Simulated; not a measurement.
# NH3, a composed functional: a self-consistent calculation at fixed positions

Program: an electronic-structure code (development build), plane waves with its own PAW datasets. The system is an isolated atom, molecule or cluster in a periodic box.

## Input

Lengths are in Å, energies in eV and positions fractional. Keys for the starting density, mixing and convergence are left out.

```yaml
crystal:
  lattice:
    - [11.018815, 0.0, 0.0]
    - [0.0, 10.978953, 0.0]
    - [0.0, 0.0, 10.578558]
  atoms:
    - { symbol: "N", position: [0.508919361, 0.494502937, 0.513428323] }
    - { symbol: H, position: [0.562546159, 0.439042112, 0.455659707] }
    - { symbol: H, position: [0.483198008, 0.560957888, 0.457504114] }
    - { symbol: H, position: [0.437453841, 0.444453314, 0.544340293] }
kpoints:
  mp_grid: { grid: [1, 1, 1], shift: [0.0, 0.0, 0.0] }
magnetization:
  spin_polarized: false
scf:
  occupations: { method: fermi_dirac }
  lower_state_search: "off"
hamiltonian:
  pseudopotentials: { kind: paw }
  xc:
    exchange: { pbe: { weight: 1.0, kappa: 1.265, mu: 0.1795 } }
    correlation: pbesol
basis:
  ecutwfc: 420
```

## Result

- Free energy: -432.1387 eV per cell, -108.0347 eV per atom (its zero depends on the PAW datasets)
- Energy extrapolated to zero smearing: -432.1387 eV per cell
- Valence electrons: 8
- k-points at the start of the run: 1
- Spin: not polarised

Electrons near each atom are the smooth valence density's integral over a sphere (radii in Å: N 1.02, H 0.66). The spheres may overlap, only waves up to 11 Å⁻¹ are summed, and the values aren't ionic charges.

| Atom | Electrons |
|---|---|
| N 1 | 5.45 |
| H 2 | 0.91 |
| H 3 | 1.03 |
| H 4 | 0.97 |

Long-wave Fourier components of the smooth valence density, as its integral over the cell times exp(-iG·r), in electrons:

| h k l | d, Å | Re | Im |
|---|---|---|---|
| 1 0 0 | 11.019 | -7.60 | 0.25 |
| 0 1 0 | 10.979 | -7.57 | -0.44 |
| 0 0 1 | 10.579 | -7.58 | 0.28 |
| 1 1 0 | 7.777 | 7.23 | 0.15 |
| 1 -1 0 | 7.777 | 7.17 | -0.63 |
| 1 0 1 | 7.631 | 7.26 | -0.50 |
| 1 0 -1 | 7.631 | 7.14 | 0.03 |
| 0 1 1 | 7.618 | 7.23 | 0.13 |
| 0 1 -1 | 7.618 | 7.14 | 0.70 |
| 1 1 1 | 6.266 | -6.97 | 0.07 |
| 1 1 -1 | 6.266 | -6.77 | -0.36 |
| 1 -1 1 | 6.266 | -6.81 | 0.92 |
| 1 -1 -1 | 6.266 | -6.80 | 0.27 |
| 2 0 0 | 5.509 | 6.52 | -0.43 |

This state isn't known to be the ground state.
